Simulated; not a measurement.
# F16Pt4, RPBE: a self-consistent calculation at fixed positions

Program: an electronic-structure code (development build), plane waves with its own PAW datasets. The cell is a crystal's, with a point defect. It was generated, and needn't be a real material. It carries a charge of +2 e.

## Input

Lengths are in Å, energies in eV and positions fractional. Keys for the starting density, mixing and convergence are left out.

```yaml
crystal:
  lattice:
    - [5.017793, 4.84699, 5.897805]
    - [-0.033108, -4.760672, 2.906547]
    - [4.957149, 0.026308, -2.919374]
  atoms:
    - { symbol: F, position: [0.023114, 0.995521, 0.972524] }
    - { symbol: Pt, position: [0.509995, 0.524339, 0.453064] }
    - { symbol: Pt, position: [0.381247, 0.882169, 0.107557] }
    - { symbol: Pt, position: [0.882607, 0.357576, 0.621374] }
    - { symbol: F, position: [0.140754, 0.850386, 0.211405] }
    - { symbol: F, position: [0.653716, 0.361402, 0.67949] }
    - { symbol: F, position: [0.361921, 0.60553, 0.343709] }
    - { symbol: F, position: [0.843305, 0.129697, 0.842286] }
    - { symbol: F, position: [0.357043, 0.567762, 0.806219] }
    - { symbol: F, position: [0.85166, 0.067896, 0.312595] }
    - { symbol: F, position: [0.406245, 0.169125, 0.434419] }
    - { symbol: Pt, position: [0.878823, 0.651234, 0.943581] }
    - { symbol: F, position: [0.375786, 0.07623, 0.960362] }
    - { symbol: F, position: [0.881215, 0.563808, 0.401198] }
    - { symbol: F, position: [0.097806, 0.3951, 0.591119] }
    - { symbol: F, position: [0.596032, 0.911528, 0.118403] }
    - { symbol: F, position: [0.112157, 0.326011, 0.071866] }
    - { symbol: F, position: [0.590849, 0.826721, 0.603059] }
    - { symbol: F, position: [0.12798, 0.897792, 0.711684] }
    - { symbol: F, position: [0.581222, 0.412423, 0.205585] }
kpoints:
  mp_grid: { grid: [2, 4, 4], shift: [0.5, 0.0, 0.5] }
magnetization:
  spin_polarized: false
scf:
  occupations: { method: fermi_dirac }
  lower_state_search: "off"
hamiltonian:
  pseudopotentials: { kind: paw }
  xc: rpbe
total_charge: 2
basis:
  ecutwfc: 420
```

## Result

- Free energy: -63081.7426 eV per cell, -3154.0871 eV per atom (its zero depends on the PAW datasets)
- Energy extrapolated to zero smearing: -63081.4331 eV per cell
- Valence electrons: 182
- k-points at the start of the run: 16
- Spin: not polarised

Electrons near each atom are the smooth valence density's integral over a sphere (radii in Å: F 0.96, Pt 1.40). The spheres may overlap, only waves up to 11 Å⁻¹ are summed, and the values aren't ionic charges.

| Atom | Electrons |
|---|---|
| F 1 | 6.42 |
| Pt 2 | 19.41 |
| Pt 3 | 17.94 |
| Pt 4 | 17.50 |
| F 5 | 6.48 |
| F 6 | 6.59 |
| F 7 | 6.82 |
| F 8 | 6.58 |
| F 9 | 6.57 |
| F 10 | 6.56 |
| F 11 | 6.61 |
| Pt 12 | 16.76 |
| F 13 | 7.08 |
| F 14 | 6.62 |
| F 15 | 6.56 |
| F 16 | 6.60 |
| F 17 | 6.37 |
| F 18 | 6.70 |
| F 19 | 6.39 |
| F 20 | 7.35 |

Long-wave Fourier components of the smooth valence density, as the integral over the cell of the density times exp(-iG·r), in electrons:

| h k l | d, Å | Re | Im |
|---|---|---|---|
| 1 0 0 | 9.003 | -5.18 | 6.09 |
| 0 0 1 | 5.493 | 0.66 | -1.64 |
| 0 1 0 | 5.347 | -13.2 | 6.17 |
| 1 0 1 | 4.963 | -2.24 | 11.6 |
| 1 -1 0 | 4.775 | -10.2 | -4.56 |
| 2 0 0 | 4.502 | 26.1 | 32.7 |
| 1 0 -1 | 4.456 | 25.1 | -33.8 |
| 0 1 -1 | 4.455 | 23.5 | 28.9 |
| 1 1 0 | 4.438 | 12.2 | -27.5 |
| 1 -1 1 | 4.288 | -6.25 | -16.1 |
| 1 1 -1 | 3.751 | -19.2 | 3.73 |
| 2 0 1 | 3.708 | -9.48 | 1.08 |
| 2 -1 0 | 3.594 | -5.93 | -6.81 |
| 2 -1 1 | 3.470 | 53.7 | 5.08 |

This state isn't known to be the ground state.
